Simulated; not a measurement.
# SrBi2O6S, a composed functional: a self-consistent calculation at fixed positions

Program: an electronic-structure code (development build), plane waves with its own PAW datasets. The cell is a crystal's, with a point defect. It was generated, and needn't be a real material.

## Input

Lengths are in Å, energies in eV and positions fractional. Keys for the starting density, mixing and convergence are left out.

```yaml
crystal:
  lattice:
    - [2.802686, 4.955553, -0.154199]
    - [-2.955357, 5.043698, -0.09641]
    - [-0.055698, -0.139451, 5.588277]
  atoms:
    - { symbol: Sr, position: [0.074855, 0.979908, 0.002847] }
    - { symbol: Bi, position: [0.300392, 0.390607, 0.493425] }
    - { symbol: Bi, position: [0.66987, 0.675631, 0.498748] }
    - { symbol: O, position: [0.607406, 0.340595, 0.287807] }
    - { symbol: O, position: [0.002153, 0.593072, 0.261722] }
    - { symbol: O, position: [0.355225, 0.974995, 0.275486] }
    - { symbol: O, position: [0.99263, 0.416448, 0.706229] }
    - { symbol: O, position: [0.368788, 0.64169, 0.715315] }
    - { symbol: O, position: [0.614593, 0.984163, 0.725263] }
    - { symbol: S, position: [0.709589, 0.667493, 0.038429] }
kpoints:
  mp_grid: { grid: [4, 4, 3], shift: [0.0, 0.5, 0.0] }
magnetization:
  spin_polarized: false
scf:
  occupations: { method: fermi_dirac, width: 0.0934 }
  lower_state_search: "off"
hamiltonian:
  pseudopotentials: { kind: paw }
  xc: { exchange: r2scan, correlation: pbe }
total_charge: 1
basis:
  ecutwfc: 500
```

## Result

- Free energy: -32689.9906 eV per cell, -3268.9991 eV per atom (its zero depends on the PAW datasets)
- Energy extrapolated to zero smearing: -32689.9316 eV per cell
- Valence electrons: 81
- k-points at the start of the run: 24
- Spin: not polarised

Electrons near each atom are the smooth valence density's integral over a sphere (radii in Å: Sr 1.40, Bi 1.40, O 0.95, S 1.32). The spheres may overlap, only waves up to 11 Å⁻¹ are summed, and the values aren't ionic charges.

| Atom | Electrons |
|---|---|
| Sr 1 | 8.06 |
| Bi 2 | 13.07 |
| Bi 3 | 12.96 |
| O 4 | 5.57 |
| O 5 | 5.77 |
| O 6 | 5.63 |
| O 7 | 5.67 |
| O 8 | 5.67 |
| O 9 | 5.56 |
| S 10 | 5.10 |

Long-wave Fourier components of the smooth valence density, as its integral over the cell times exp(-iG·r), in electrons:

| h k l | d, Å | Re | Im |
|---|---|---|---|
| 0 0 1 | 5.582 | -17.9 | -1.91 |
| 0 1 0 | 5.055 | -13.6 | 8.77 |
| 1 1 0 | 4.993 | -12.2 | -4.24 |
| 1 0 0 | 4.920 | -8.41 | -1.04 |
| 1 1 -1 | 3.818 | 12.6 | -4.08 |
| 1 0 -1 | 3.772 | 13.2 | 1.35 |
| 0 1 -1 | 3.760 | 18.9 | 1.41 |
| 0 1 1 | 3.734 | 14.8 | 1.72 |
| 1 1 1 | 3.632 | 11.6 | -5.20 |
| 1 0 1 | 3.615 | 12.0 | 1.32 |
| 1 2 0 | 2.921 | 15.4 | -9.03 |
| 1 -1 0 | 2.877 | 4.88 | 1.01 |
| 2 1 0 | 2.843 | 4.56 | -6.37 |
| 0 0 2 | 2.791 | -3.04 | -1.89 |

This state isn't known to be the ground state.
